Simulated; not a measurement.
# Mo2HRh2, r2SCAN0: a self-consistent calculation at fixed positions

Program: an electronic-structure code (development build), plane waves with its own PAW datasets. The cell is a known structure type with other elements put in, at an estimated volume. It was generated, and needn't be a real material.

## Input

Lengths are in Å, energies in eV and positions fractional. Keys for the starting density, mixing and convergence are left out.

```yaml
crystal:
  lattice:
    - [0.0, 3.660965, 0.0]
    - [3.660965, 0.0, 0.0]
    - [1.830482, 1.830482, -4.492794]
  atoms:
    - { symbol: Mo, position: [0.362, 0.362, 0.276] }
    - { symbol: Mo, position: [0.638, 0.638, 0.724] }
    - { symbol: H, position: [0.0, 0.0, 0.0] }
    - { symbol: Rh, position: [0.75, 0.25, 0.5] }
    - { symbol: Rh, position: [0.25, 0.75, 0.5] }
kpoints:
  mp_grid: { grid: [3, 3, 3], shift: [0, 0, 0] }
magnetization:
  spin_polarized: false
scf:
  occupations: { method: gaussian, width: 0.011 }
hamiltonian:
  pseudopotentials: { kind: paw }
  xc: r2scan0
basis:
  ecutwfc: 500
```

## Result

The hybrid ran on the mesh above. Its free energy and density were then corrected to a 5×5×4 mesh, by adding the change that an r2SCAN run showed between the two meshes.

- Free energy: -22758.0869 eV per cell, -4551.6174 eV per atom (its zero depends on the PAW datasets)
- Valence electrons: 63
- k-points at the start of the run: 6
- Spin: not polarised

Electrons near each atom are the smooth valence density's integral over a sphere (radii in Å: Mo 1.40, H 0.66, Rh 1.40). The spheres may overlap, only waves up to 11 Å⁻¹ are summed, and the values aren't ionic charges.

| Atom | Electrons |
|---|---|
| Mo 1 | 14.89 |
| Mo 2 | 14.89 |
| H 3 | 0.48 |
| Rh 4 | 18.65 |
| Rh 5 | 18.65 |

Long-wave Fourier components of the smooth valence density, as its integral over the cell times exp(-iG·r), in electrons:

| h k l | d, Å | Re | Im |
|---|---|---|---|
| 0 0 1 | 4.493 | -29.9 | 0.00 |
| 0 1 0 | 3.390 | -10.6 | 0.00 |
| 1 0 0 | 3.390 | -10.6 | 0.00 |
| 0 1 1 | 3.390 | -10.6 | 0.00 |
| 1 0 1 | 3.390 | -10.6 | 0.00 |
| 1 -1 0 | 2.589 | -5.02 | 0.00 |
| 1 1 1 | 2.589 | -5.03 | 0.00 |
| 0 1 2 | 2.318 | 10.3 | 0.00 |
| 0 1 -1 | 2.318 | 10.3 | 0.00 |
| 1 0 2 | 2.318 | 10.3 | 0.00 |
| 1 0 -1 | 2.318 | 10.3 | 0.00 |
| 0 0 2 | 2.246 | 6.36 | 0.00 |
| 1 1 0 | 2.243 | 14.6 | 0.00 |
| 1 1 2 | 2.243 | 14.6 | 0.00 |

This state isn't known to be the ground state.
